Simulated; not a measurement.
# IrZn4As3, r2SCAN: a self-consistent calculation at fixed positions

Program: an electronic-structure code (development build), plane waves with its own PAW datasets. The cell is a known structure type with other elements put in, at an estimated volume. It was generated, and needn't be a real material.

## Input

Lengths are in Å, energies in eV and positions fractional. Keys for the starting density, mixing and convergence are left out.

```yaml
crystal:
  lattice:
    - [3.898489, 0.0, 0.0]
    - [0.0, 3.898489, 0.0]
    - [0.0, 0.0, 9.861667]
  atoms:
    - { symbol: Ir, position: [0.0, 0.0, 0.5] }
    - { symbol: Zn, position: [0.0, 0.5, 0.15487] }
    - { symbol: Zn, position: [0.5, 0.0, 0.15487] }
    - { symbol: Zn, position: [0.0, 0.5, 0.84513] }
    - { symbol: Zn, position: [0.5, 0.0, 0.84513] }
    - { symbol: As, position: [0.5, 0.5, 0.28373] }
    - { symbol: As, position: [0.5, 0.5, 0.71627] }
    - { symbol: As, position: [0.0, 0.0, 0.0] }
kpoints:
  mp_grid: { grid: [5, 5, 2], shift: [0.0, 0.0, 0.5] }
magnetization:
  spin_polarized: false
scf:
  occupations: { method: methfessel_paxton, width: 0.0515 }
  lower_state_search: "off"
hamiltonian:
  pseudopotentials: { kind: paw }
  xc: r2scan
basis:
  ecutwfc: 500
```

## Result

- Free energy: -39838.5990 eV per cell, -4979.8249 eV per atom (its zero depends on the PAW datasets)
- Energy extrapolated to zero smearing: -39838.5975 eV per cell
- Valence electrons: 110
- k-points at the start of the run: 6
- Spin: not polarised

Electrons near each atom are the smooth valence density's integral over a sphere (radii in Å: Ir 1.40, Zn 1.40, As 1.40). The spheres may overlap, only waves up to 11 Å⁻¹ are summed, and the values aren't ionic charges.

| Atom | Electrons |
|---|---|
| Ir 1 | 15.34 |
| Zn 2 | 11.68 |
| Zn 3 | 11.68 |
| Zn 4 | 11.68 |
| Zn 5 | 11.68 |
| As 6 | 14.29 |
| As 7 | 14.29 |
| As 8 | 14.58 |

Long-wave Fourier components of the smooth valence density, as its integral over the cell times exp(-iG·r), in electrons:

| h k l | d, Å | Re | Im |
|---|---|---|---|
| 0 0 1 | 9.862 | 18.0 | 0.00 |
| 0 0 2 | 4.931 | -11.8 | 0.00 |
| 0 1 0 | 3.898 | 0.55 | 0.00 |
| 1 0 0 | 3.898 | 0.55 | 0.00 |
| 0 1 1 | 3.626 | 4.31 | 0.00 |
| 0 1 -1 | 3.626 | 4.31 | 0.00 |
| 1 0 1 | 3.626 | 4.31 | 0.00 |
| 1 0 -1 | 3.626 | 4.31 | 0.00 |
| 0 0 3 | 3.287 | -22.0 | 0.00 |
| 0 1 2 | 3.058 | 39.0 | 0.00 |
| 0 1 -2 | 3.058 | 39.0 | 0.00 |
| 1 0 2 | 3.058 | 39.0 | 0.00 |
| 1 0 -2 | 3.058 | 39.0 | 0.00 |
| 1 1 0 | 2.757 | 5.59 | 0.00 |

This state isn't known to be the ground state.
